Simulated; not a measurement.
# Lu2Br8, PBE: a self-consistent calculation at fixed positions

Program: an electronic-structure code (development build), plane waves with its own PAW datasets. The cell is a known structure type with other elements put in, then strained and with its atoms displaced. It was generated, and needn't be a real material.

## Input

Lengths are in Å, energies in eV and positions fractional. Keys for the starting density, mixing and convergence are left out.

```yaml
crystal:
  lattice:
    - [-4.475322, 4.492802, 3.784108]
    - [4.716936, -4.533464, 4.100698]
    - [4.411617, 4.469758, -3.829712]
  atoms:
    - { symbol: Lu, position: [0.068219, 0.825574, 0.198856] }
    - { symbol: Lu, position: [0.842405, 0.071815, 0.734041] }
    - { symbol: Br, position: [0.343911, 0.777148, 0.537156] }
    - { symbol: Br, position: [0.811276, 0.667461, 0.346237] }
    - { symbol: Br, position: [0.796957, 0.820835, 0.898431] }
    - { symbol: Br, position: [0.749392, 0.360982, 0.020154] }
    - { symbol: Br, position: [0.625802, 0.231098, 0.398856] }
    - { symbol: Br, position: [0.234024, 0.631253, 0.917324] }
    - { symbol: Br, position: [0.244477, 0.16114, 0.02808] }
    - { symbol: Br, position: [0.173313, 0.219943, 0.5302] }
kpoints:
  mp_grid: { grid: [3, 3, 3], shift: [0.0, 0.5, 0.0] }
magnetization:
  spin_polarized: false
scf:
  occupations: { method: fermi_dirac }
  lower_state_search: "off"
hamiltonian:
  pseudopotentials: { kind: paw }
  xc: pbe
basis:
  ecutwfc: 420
```

## Result

- Free energy: -51739.7593 eV per cell, -5173.9759 eV per atom (its zero depends on the PAW datasets)
- Energy extrapolated to zero smearing: -51739.5878 eV per cell
- Valence electrons: 106
- k-points at the start of the run: 14
- Spin: not polarised

Electrons near each atom are the smooth valence density's integral over a sphere (radii in Å: Lu 1.40, Br 1.40). The spheres may overlap, only waves up to 11 Å⁻¹ are summed, and the values aren't ionic charges.

| Atom | Electrons |
|---|---|
| Lu 1 | 22.89 |
| Lu 2 | 22.68 |
| Br 3 | 6.02 |
| Br 4 | 6.17 |
| Br 5 | 6.26 |
| Br 6 | 6.04 |
| Br 7 | 5.94 |
| Br 8 | 5.96 |
| Br 9 | 6.05 |
| Br 10 | 6.00 |

Long-wave Fourier components of the smooth valence density, as its integral over the cell times exp(-iG·r), in electrons:

| h k l | d, Å | Re | Im |
|---|---|---|---|
| 1 -1 0 | 6.434 | 4.74 | -6.51 |
| 0 0 1 | 6.347 | 6.58 | -0.20 |
| 0 1 0 | 6.144 | 27.9 | 9.46 |
| 0 1 -1 | 5.944 | -23.9 | -4.16 |
| 1 0 0 | 5.887 | 32.0 | 8.28 |
| 1 0 -1 | 5.789 | 28.4 | 3.41 |
| 1 -1 -1 | 4.558 | 49.7 | -11.5 |
| 1 -1 1 | 4.481 | -45.2 | -7.46 |
| 1 1 -1 | 3.937 | 3.12 | 2.19 |
| 1 -2 0 | 3.716 | -10.4 | 10.9 |
| 0 1 1 | 3.668 | 19.1 | 16.5 |
| 1 -2 1 | 3.650 | -21.5 | 3.99 |
| 1 0 1 | 3.592 | -10.2 | -7.15 |
| 2 -1 0 | 3.546 | -4.90 | -4.70 |

This state isn't known to be the ground state.
